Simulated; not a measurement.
# Zn2, PBE: a self-consistent calculation at fixed positions

Program: an electronic-structure code (development build), plane waves with its own PAW datasets. The system is an isolated atom, molecule or cluster in a periodic box.

## Input

Lengths are in Å, energies in eV and positions fractional. Keys for the starting density, mixing and convergence are left out.

```yaml
crystal:
  lattice:
    - [10.414371, 0.0, 0.0]
    - [0.0, 10.526924, 0.0]
    - [0.0, 0.0, 5.927428]
  atoms:
    - { symbol: Zn, position: [0.05587, 0.212804, 0.413132] }
    - { symbol: Zn, position: [0.85489, 0.362959, 0.319411] }
kpoints:
  mp_grid: { grid: [1, 1, 1], shift: [0.0, 0.0, 0.0] }
magnetization:
  spin_polarized: false
scf:
  occupations: { method: fermi_dirac }
  lower_state_search: "off"
hamiltonian:
  pseudopotentials: { kind: paw }
  xc: pbe
basis:
  ecutwfc: 420
```

## Result

- Free energy: -6636.0154 eV per cell, -3318.0077 eV per atom (its zero depends on the PAW datasets)
- Energy extrapolated to zero smearing: -6636.0154 eV per cell
- Valence electrons: 24
- k-points at the start of the run: 1
- Spin: not polarised

Electrons near each atom are the smooth valence density's integral over a sphere (radii in Å: Zn 1.40). The spheres may overlap, only waves up to 11 Å⁻¹ are summed, and the values aren't ionic charges.

| Atom | Electrons |
|---|---|
| Zn 1 | 10.87 |
| Zn 2 | 10.87 |

Long-wave Fourier components of the smooth valence density, as its integral over the cell times exp(-iG·r), in electrons:

| h k l | d, Å | Re | Im |
|---|---|---|---|
| 0 1 0 | 10.527 | -4.85 | -20.0 |
| 1 0 0 | 10.414 | 17.9 | 5.15 |
| 1 1 0 | 7.404 | 0.93 | -22.0 |
| 1 -1 0 | 7.404 | -4.93 | 8.65 |
| 0 0 1 | 5.927 | -13.7 | -15.3 |
| 0 2 0 | 5.263 | -10.9 | 5.62 |
| 2 0 0 | 5.207 | 5.31 | 3.33 |
| 0 1 1 | 5.165 | -11.6 | 16.9 |
| 0 1 -1 | 5.165 | 13.2 | 7.08 |
| 1 0 1 | 5.152 | -5.43 | -11.2 |
| 1 0 -1 | 5.152 | -16.6 | 10.4 |
| 1 2 0 | 4.698 | -19.0 | 3.76 |
| 1 -2 0 | 4.698 | 0.10 | 0.09 |
| 2 1 0 | 4.667 | 4.52 | -13.5 |

This state isn't known to be the ground state.
